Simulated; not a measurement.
# Sb12Ir4, r2SCAN: a self-consistent calculation at fixed positions

Program: an electronic-structure code (development build), plane waves with its own PAW datasets. The cell is a crystal's, with a point defect. It was generated, and needn't be a real material.

## Input

Lengths are in Å, energies in eV and positions fractional. Keys for the starting density, mixing and convergence are left out.

```yaml
crystal:
  lattice:
    - [-4.667408, 4.633091, 4.607967]
    - [4.674498, -4.654641, 4.636607]
    - [4.666844, 4.654078, -4.629517]
  atoms:
    - { symbol: Sb, position: [0.507753, 0.156548, 0.349666] }
    - { symbol: Sb, position: [0.819221, 0.163563, 0.655499] }
    - { symbol: Sb, position: [0.499389, 0.847051, 0.656877] }
    - { symbol: Sb, position: [0.189472, 0.840192, 0.340131] }
    - { symbol: Sb, position: [0.345293, 0.501722, 0.160269] }
    - { symbol: Sb, position: [0.653122, 0.812017, 0.15675] }
    - { symbol: Sb, position: [0.648063, 0.492837, 0.840029] }
    - { symbol: Sb, position: [0.340635, 0.185213, 0.841329] }
    - { symbol: Sb, position: [0.159719, 0.341913, 0.496135] }
    - { symbol: Sb, position: [0.155662, 0.656782, 0.813222] }
    - { symbol: Sb, position: [0.844459, 0.661914, 0.495859] }
    - { symbol: Ir, position: [0.849203, 0.339887, 0.18208] }
    - { symbol: Ir, position: [0.493618, 0.502221, 0.49873] }
    - { symbol: Ir, position: [0.997205, 0.99922, 0.500685] }
    - { symbol: Ir, position: [0.501001, 0.002003, 0.002735] }
    - { symbol: Sb, position: [7.7e-05, 0.497418, 0.002498] }
kpoints:
  mp_grid: { grid: [3, 3, 3], shift: [0.5, 0.5, 0.5] }
magnetization:
  spin_polarized: false
scf:
  occupations: { method: fermi_dirac }
  lower_state_search: "off"
hamiltonian:
  pseudopotentials: { kind: paw }
  xc: r2scan
basis:
  ecutwfc: 500
```

## Result

- Free energy: -125782.3706 eV per cell, -7861.3982 eV per atom (its zero depends on the PAW datasets)
- Energy extrapolated to zero smearing: -125782.2561 eV per cell
- Valence electrons: 248
- k-points at the start of the run: 14
- Spin: not polarised

Electrons near each atom are the smooth valence density's integral over a sphere (radii in Å: Sb 1.40, Ir 1.40). The spheres may overlap, only waves up to 11 Å⁻¹ are summed, and the values aren't ionic charges.

| Atom | Electrons |
|---|---|
| Sb 1 | 13.16 |
| Sb 2 | 13.28 |
| Sb 3 | 13.15 |
| Sb 4 | 13.25 |
| Sb 5 | 13.28 |
| Sb 6 | 13.17 |
| Sb 7 | 13.23 |
| Sb 8 | 13.17 |
| Sb 9 | 13.15 |
| Sb 10 | 13.23 |
| Sb 11 | 13.12 |
| Ir 12 | 15.85 |
| Ir 13 | 16.24 |
| Ir 14 | 16.26 |
| Ir 15 | 16.18 |
| Sb 16 | 13.63 |

Long-wave Fourier components of the smooth valence density, as the integral over the cell of the density times exp(-iG·r), in electrons:

| h k l | d, Å | Re | Im |
|---|---|---|---|
| 1 -1 0 | 6.586 | -16.6 | 2.54 |
| 0 0 1 | 6.586 | -17.8 | -2.73 |
| 0 1 0 | 6.576 | -14.8 | -2.50 |
| 0 1 -1 | 6.567 | -14.4 | -2.68 |
| 1 0 -1 | 6.566 | -18.7 | 2.17 |
| 1 0 0 | 6.537 | -17.0 | 0.68 |
| 1 -1 -1 | 4.671 | -44.8 | -2.70 |
| 1 -1 1 | 4.644 | -40.9 | 1.93 |
| 1 1 -1 | 4.622 | -39.4 | -2.59 |
| 1 -2 0 | 3.808 | -15.2 | -3.05 |
| 1 0 -2 | 3.804 | -16.4 | 1.76 |
| 0 1 1 | 3.802 | -11.7 | 0.29 |
| 1 -2 1 | 3.799 | -14.8 | 0.99 |
| 2 -1 -1 | 3.798 | -12.1 | -0.23 |

This state isn't known to be the ground state.
